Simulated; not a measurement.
# Al2S8P2, PBE: a self-consistent calculation at fixed positions

Program: an electronic-structure code (development build), plane waves with its own PAW datasets. The cell is disordered. It was generated, and needn't be a real material.

## Input

Lengths are in Å, energies in eV and positions fractional. Keys for the starting density, mixing and convergence are left out.

```yaml
crystal:
  lattice:
    - [6.862876, -0.80356, -0.198165]
    - [0.389529, 6.491574, -0.183155]
    - [0.253999, 0.214179, 6.595641]
  atoms:
    - { symbol: Al, position: [0.722281, 0.566352, 0.959155] }
    - { symbol: S, position: [0.057896, 0.982983, 0.536238] }
    - { symbol: S, position: [0.440452, 0.364211, 0.26066] }
    - { symbol: S, position: [0.286306, 0.750822, 0.816669] }
    - { symbol: S, position: [0.040048, 0.392603, 0.705991] }
    - { symbol: Al, position: [0.775989, 0.045116, 0.890172] }
    - { symbol: S, position: [0.842776, 0.263945, 0.291424] }
    - { symbol: S, position: [0.51745, 0.863129, 0.22809] }
    - { symbol: S, position: [0.11025, 0.616352, 0.213999] }
    - { symbol: S, position: [0.766948, 0.64491, 0.498779] }
    - { symbol: P, position: [0.462492, 0.286918, 0.694957] }
    - { symbol: P, position: [0.161156, 0.05208, 0.109097] }
kpoints:
  mp_grid: { grid: [3, 3, 3], shift: [0.0, 0.5, 0.0] }
magnetization:
  spin_polarized: false
scf:
  occupations: { method: fermi_dirac }
  lower_state_search: "off"
hamiltonian:
  pseudopotentials: { kind: paw }
  xc: pbe
basis:
  ecutwfc: 420
```

## Result

- Free energy: -9790.6200 eV per cell, -815.8850 eV per atom (its zero depends on the PAW datasets)
- Energy extrapolated to zero smearing: -9790.4389 eV per cell
- Valence electrons: 64
- k-points at the start of the run: 14
- Spin: not polarised

Electrons near each atom are the smooth valence density's integral over a sphere (radii in Å: Al 1.40, S 1.32, P 1.39). The spheres may overlap, only waves up to 11 Å⁻¹ are summed, and the values aren't ionic charges.

| Atom | Electrons |
|---|---|
| Al 1 | 1.48 |
| S 2 | 4.82 |
| S 3 | 4.85 |
| S 4 | 4.82 |
| S 5 | 4.86 |
| Al 6 | 1.50 |
| S 7 | 4.88 |
| S 8 | 4.87 |
| S 9 | 4.81 |
| S 10 | 4.82 |
| P 11 | 3.74 |
| P 12 | 3.74 |

Long-wave Fourier components of the smooth valence density, as the integral over the cell of the density times exp(-iG·r), in electrons:

| h k l | d, Å | Re | Im |
|---|---|---|---|
| 1 0 0 | 6.902 | 4.13 | -3.58 |
| 0 0 1 | 6.604 | -3.87 | -6.19 |
| 0 1 0 | 6.496 | -3.26 | -0.08 |
| 1 -1 0 | 4.868 | -2.07 | -1.72 |
| 1 0 1 | 4.786 | -1.02 | -2.13 |
| 1 0 -1 | 4.757 | -6.36 | -7.71 |
| 0 1 1 | 4.647 | 1.34 | 0.67 |
| 0 1 -1 | 4.615 | 2.01 | 2.30 |
| 1 1 0 | 4.604 | 2.67 | -3.26 |
| 1 -1 -1 | 3.920 | -5.93 | 2.42 |
| 1 -1 1 | 3.917 | -5.02 | 3.87 |
| 1 1 1 | 3.793 | 1.64 | 0.55 |
| 1 1 -1 | 3.761 | 0.81 | 0.76 |
| 2 0 0 | 3.451 | 3.72 | -1.26 |

This state isn't known to be the ground state.
